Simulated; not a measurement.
# Pd2Zn2, BLYP: a self-consistent calculation at fixed positions

Program: an electronic-structure code (development build), plane waves with its own PAW datasets. The cell is a crystal's, with a point defect. It was generated, and needn't be a real material.

## Input

Lengths are in Å, energies in eV and positions fractional. Keys for the starting density, mixing and convergence are left out.

```yaml
crystal:
  lattice:
    - [4.070978, -0.004963, 0.001664]
    - [-0.004963, 3.995356, -0.007997]
    - [0.001358, -0.006526, 3.285101]
  atoms:
    - { symbol: Pd, position: [0.000101, 0.489358, 0.500744] }
    - { symbol: Zn, position: [0.503313, 0.02351, 0.494605] }
    - { symbol: Pd, position: [0.999108, 0.016916, 0.979898] }
    - { symbol: Zn, position: [0.521871, 0.506147, 0.008306] }
kpoints:
  mp_grid: { grid: [5, 5, 6], shift: [0.5, 0.0, 0.0] }
magnetization:
  spin_polarized: false
scf:
  occupations: { method: fermi_dirac }
  lower_state_search: "off"
hamiltonian:
  pseudopotentials: { kind: paw }
  xc: blyp
basis:
  ecutwfc: 420
```

## Result

- Free energy: -20632.5501 eV per cell, -5158.1375 eV per atom (its zero depends on the PAW datasets)
- Energy extrapolated to zero smearing: -20632.5270 eV per cell
- Valence electrons: 60
- k-points at the start of the run: 76
- Spin: not polarised

Electrons near each atom are the smooth valence density's integral over a sphere (radii in Å: Pd 1.40, Zn 1.40). The spheres may overlap, only waves up to 11 Å⁻¹ are summed, and the values aren't ionic charges.

| Atom | Electrons |
|---|---|
| Pd 1 | 17.67 |
| Zn 2 | 11.58 |
| Pd 3 | 17.65 |
| Zn 4 | 11.58 |

Long-wave Fourier components of the smooth valence density, as its integral over the cell times exp(-iG·r), in electrons:

| h k l | d, Å | Re | Im |
|---|---|---|---|
| 1 0 0 | 4.071 | 8.91 | 1.61 |
| 0 1 0 | 3.995 | -0.14 | -3.46 |
| 0 0 1 | 3.285 | -0.11 | 0.86 |
| 1 -1 0 | 2.855 | -0.02 | 0.15 |
| 1 1 0 | 2.848 | -0.04 | -1.93 |
| 1 0 1 | 2.558 | 0.05 | 2.93 |
| 1 0 -1 | 2.555 | -0.06 | -1.03 |
| 0 1 -1 | 2.542 | 4.63 | -0.32 |
| 0 1 1 | 2.533 | 4.82 | 2.39 |
| 1 -1 1 | 2.159 | 29.6 | 1.42 |
| 1 1 -1 | 2.154 | 29.6 | -3.46 |
| 1 -1 -1 | 2.151 | 29.9 | -0.32 |
| 1 1 1 | 2.150 | 29.7 | -1.72 |
| 2 0 0 | 2.035 | 27.8 | -1.94 |

This state isn't known to be the ground state.
